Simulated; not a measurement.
# Cl4W4Ni4, r2SCAN: a self-consistent calculation at fixed positions

Program: an electronic-structure code (development build), plane waves with its own PAW datasets. The cell is a known structure type with other elements put in, at an estimated volume. It was generated, and needn't be a real material.

## Input

Lengths are in Å, energies in eV and positions fractional. Keys for the starting density, mixing and convergence are left out.

```yaml
crystal:
  lattice:
    - [6.650262, 0.0, 0.0]
    - [0.0, 4.194344, 0.0]
    - [0.0, 0.0, 7.22312]
  atoms:
    - { symbol: Cl, position: [0.301, 0.25, 0.41] }
    - { symbol: Cl, position: [0.199, 0.75, 0.91] }
    - { symbol: Cl, position: [0.801, 0.25, 0.09] }
    - { symbol: Cl, position: [0.699, 0.75, 0.59] }
    - { symbol: W, position: [0.0, 0.25, 0.7] }
    - { symbol: W, position: [0.5, 0.75, 0.2] }
    - { symbol: W, position: [0.5, 0.25, 0.8] }
    - { symbol: W, position: [0.0, 0.75, 0.3] }
    - { symbol: Ni, position: [0.199, 0.25, 0.09] }
    - { symbol: Ni, position: [0.301, 0.75, 0.59] }
    - { symbol: Ni, position: [0.699, 0.25, 0.41] }
    - { symbol: Ni, position: [0.801, 0.75, 0.91] }
kpoints:
  mp_grid: { grid: [3, 4, 3], shift: [0.0, 0.0, 0.5] }
magnetization:
  spin_polarized: false
scf:
  occupations: { method: fermi_dirac }
  lower_state_search: "off"
hamiltonian:
  pseudopotentials: { kind: paw }
  xc: r2scan
basis:
  ecutwfc: 500
```

## Result

- Free energy: -69285.1156 eV per cell, -5773.7596 eV per atom (its zero depends on the PAW datasets)
- Energy extrapolated to zero smearing: -69284.8464 eV per cell
- Valence electrons: 156
- k-points at the start of the run: 12
- Spin: not polarised

Electrons near each atom are the smooth valence density's integral over a sphere (radii in Å: Cl 1.28, W 1.40, Ni 1.38). The spheres may overlap, only waves up to 11 Å⁻¹ are summed, and the values aren't ionic charges.

| Atom | Electrons |
|---|---|
| Cl 1 | 6.28 |
| Cl 2 | 6.28 |
| Cl 3 | 6.28 |
| Cl 4 | 6.28 |
| W 5 | 11.90 |
| W 6 | 11.90 |
| W 7 | 11.90 |
| W 8 | 11.90 |
| Ni 9 | 17.56 |
| Ni 10 | 17.56 |
| Ni 11 | 17.56 |
| Ni 12 | 17.56 |

Long-wave Fourier components of the smooth valence density, as its integral over the cell times exp(-iG·r), in electrons:

| h k l | d, Å | Re | Im |
|---|---|---|---|
| 1 0 1 | 4.892 | 9.35 | 0.00 |
| 1 0 -1 | 4.892 | 9.35 | 0.00 |
| 0 1 1 | 3.627 | -7.39 | 0.00 |
| 0 1 -1 | 3.627 | 7.39 | 0.00 |
| 0 0 2 | 3.612 | 4.09 | 0.00 |
| 2 0 0 | 3.325 | -25.9 | 0.00 |
| 1 1 1 | 3.184 | -33.2 | 0.00 |
| 1 1 -1 | 3.184 | -33.2 | 0.00 |
| 1 -1 1 | 3.184 | 33.2 | 0.00 |
| 1 -1 -1 | 3.184 | 33.2 | 0.00 |
| 1 0 2 | 3.174 | -35.6 | 0.00 |
| 1 0 -2 | 3.174 | 35.6 | 0.00 |
| 2 0 1 | 3.021 | -13.1 | 0.00 |
| 2 0 -1 | 3.021 | 13.1 | 0.00 |

This state isn't known to be the ground state.
